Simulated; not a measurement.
# Ti10Rh2Sb4, r2SCAN: a self-consistent calculation at fixed positions

Program: an electronic-structure code (development build), plane waves with its own PAW datasets. The cell matches entry 1531573 of the Crystallography Open Database, at 1.038 times its volume per atom.

## Input

Lengths are in Å, energies in eV and positions fractional. Keys for the starting density, mixing and convergence are left out.

```yaml
crystal:
  lattice:
    - [0.0, 0.0, 5.381091]
    - [5.309194, -5.309194, 2.690545]
    - [5.309194, 5.309194, -2.690545]
  atoms:
    - { symbol: Ti, position: [0.2105, 0.8587, 0.2797] }
    - { symbol: Ti, position: [0.0692, 0.7203, 0.8587] }
    - { symbol: Ti, position: [0.7895, 0.1413, 0.7203] }
    - { symbol: Ti, position: [0.9308, 0.2797, 0.1413] }
    - { symbol: Ti, position: [0.2895, 0.2797, 0.8587] }
    - { symbol: Ti, position: [0.4308, 0.8587, 0.7203] }
    - { symbol: Ti, position: [0.7105, 0.7203, 0.1413] }
    - { symbol: Ti, position: [0.5692, 0.1413, 0.2797] }
    - { symbol: Ti, position: [0.75, 0.5, 0.5] }
    - { symbol: Ti, position: [0.25, 0.5, 0.5] }
    - { symbol: Rh, position: [0.25, 0.0, 0.0] }
    - { symbol: Rh, position: [0.75, 0.0, 0.0] }
    - { symbol: Sb, position: [0.6635, 0.5, 0.827] }
    - { symbol: Sb, position: [0.1635, 0.173, 0.5] }
    - { symbol: Sb, position: [0.3365, 0.5, 0.173] }
    - { symbol: Sb, position: [0.8365, 0.827, 0.5] }
kpoints:
  mp_grid: { grid: [4, 3, 3], shift: [0.5, 0.5, 0.5] }
magnetization:
  spin_polarized: false
scf:
  occupations: { method: fermi_dirac }
  lower_state_search: "off"
hamiltonian:
  pseudopotentials: { kind: paw }
  xc: r2scan
basis:
  ecutwfc: 500
```

## Result

- Free energy: -63879.9325 eV per cell, -3992.4958 eV per atom (its zero depends on the PAW datasets)
- Energy extrapolated to zero smearing: -63879.6001 eV per cell
- Valence electrons: 214
- k-points at the start of the run: 12
- Spin: not polarised

Electrons near each atom are the smooth valence density's integral over a sphere (radii in Å: Ti 1.40, Rh 1.40, Sb 1.40). The spheres may overlap, only waves up to 11 Å⁻¹ are summed, and the values aren't ionic charges.

| Atom | Electrons |
|---|---|
| Ti 1 | 10.74 |
| Ti 2 | 10.74 |
| Ti 3 | 10.74 |
| Ti 4 | 10.74 |
| Ti 5 | 10.74 |
| Ti 6 | 10.74 |
| Ti 7 | 10.74 |
| Ti 8 | 10.74 |
| Ti 9 | 10.90 |
| Ti 10 | 10.90 |
| Rh 11 | 16.47 |
| Rh 12 | 16.47 |
| Sb 13 | 13.36 |
| Sb 14 | 13.36 |
| Sb 15 | 13.36 |
| Sb 16 | 13.36 |

Long-wave Fourier components of the smooth valence density, as its integral over the cell times exp(-iG·r), in electrons:

| h k l | d, Å | Re | Im |
|---|---|---|---|
| 0 0 1 | 7.508 | 14.5 | 0.00 |
| 0 1 0 | 7.508 | 14.5 | 0.00 |
| 0 1 1 | 5.309 | 17.0 | 0.00 |
| 0 1 -1 | 5.309 | 17.0 | 0.00 |
| 0 0 2 | 3.754 | 12.6 | 0.00 |
| 0 2 0 | 3.754 | 12.6 | 0.00 |
| 1 0 1 | 3.561 | -12.9 | 0.00 |
| 1 0 -2 | 3.561 | 12.9 | 0.00 |
| 1 -1 0 | 3.561 | 12.9 | 0.00 |
| 1 1 1 | 3.561 | 12.9 | 0.00 |
| 1 1 -2 | 3.561 | -12.9 | 0.00 |
| 1 2 0 | 3.561 | -12.9 | 0.00 |
| 1 2 -1 | 3.561 | 12.9 | 0.00 |
| 1 -1 -1 | 3.561 | -12.9 | 0.00 |

This state isn't known to be the ground state.
